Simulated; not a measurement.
# Cu6S6, r2SCAN: a self-consistent calculation at fixed positions

Program: an electronic-structure code (development build), plane waves with its own PAW datasets. The cell matches entry 9009584 of the Crystallography Open Database, at 1.001 times its volume per atom.

## Input

Lengths are in Å, energies in eV and positions fractional. Keys for the starting density, mixing and convergence are left out.

```yaml
crystal:
  lattice:
    - [3.79683804, 0.0, 0.0]
    - [-1.89841902, 3.28815577, 0.0]
    - [0.0, 0.0, 16.3636118]
  atoms:
    - { symbol: Cu, position: [0.33333, 0.66667, 0.75] }
    - { symbol: Cu, position: [0.66666, 0.33333, 0.25] }
    - { symbol: Cu, position: [0.33333, 0.66667, 0.1073] }
    - { symbol: Cu, position: [0.66666, 0.33333, 0.6073] }
    - { symbol: Cu, position: [0.33333, 0.66667, 0.3927] }
    - { symbol: Cu, position: [0.66667, 0.33334, 0.8927] }
    - { symbol: S, position: [0.33333, 0.66667, 0.25] }
    - { symbol: S, position: [0.66666, 0.33333, 0.75] }
    - { symbol: S, position: [0.0, 0.0, 0.0622] }
    - { symbol: S, position: [0.0, 0.0, 0.5622] }
    - { symbol: S, position: [0.0, 0.0, 0.4378] }
    - { symbol: S, position: [0.0, 0.0, 0.9378] }
kpoints:
  mp_grid: { grid: [6, 6, 2], shift: [0.0, 0.0, 0.0] }
magnetization:
  spin_polarized: false
scf:
  occupations: { method: fermi_dirac, width: 0.0271 }
  lower_state_search: "off"
hamiltonian:
  pseudopotentials: { kind: paw }
  xc: r2scan
basis:
  ecutwfc: 500
```

## Result

- Free energy: -45225.6261 eV per cell, -3768.8022 eV per atom (its zero depends on the PAW datasets)
- Energy extrapolated to zero smearing: -45225.6193 eV per cell
- Valence electrons: 150
- k-points at the start of the run: 14
- Spin: not polarised

Electrons near each atom are the smooth valence density's integral over a sphere (radii in Å: Cu 1.40, S 1.32). The spheres may overlap, only waves up to 11 Å⁻¹ are summed, and the values aren't ionic charges.

| Atom | Electrons |
|---|---|
| Cu 1 | 18.92 |
| Cu 2 | 18.92 |
| Cu 3 | 18.76 |
| Cu 4 | 18.76 |
| Cu 5 | 18.76 |
| Cu 6 | 18.76 |
| S 7 | 5.65 |
| S 8 | 5.65 |
| S 9 | 5.58 |
| S 10 | 5.58 |
| S 11 | 5.58 |
| S 12 | 5.58 |

Long-wave Fourier components of the smooth valence density, as its integral over the cell times exp(-iG·r), in electrons:

| h k l | d, Å | Re | Im |
|---|---|---|---|
| 0 0 2 | 8.182 | -15.9 | 0.00 |
| 0 0 4 | 4.091 | -18.4 | 0.00 |
| 0 1 0 | 3.288 | -36.7 | 0.00 |
| 1 0 0 | 3.288 | -36.7 | 0.00 |
| 1 -1 0 | 3.288 | -36.7 | 0.00 |
| 0 1 1 | 3.224 | 11.5 | 0.00 |
| 0 1 -1 | 3.224 | -11.5 | 0.00 |
| 1 0 1 | 3.224 | -11.5 | 0.00 |
| 1 0 -1 | 3.224 | 11.5 | 0.00 |
| 1 -1 1 | 3.224 | 11.5 | 0.00 |
| 1 -1 -1 | 3.224 | -11.5 | 0.00 |
| 0 1 2 | 3.051 | 18.3 | 0.00 |
| 0 1 -2 | 3.051 | 18.3 | 0.00 |
| 1 0 2 | 3.051 | 18.3 | 0.00 |

This state isn't known to be the ground state.
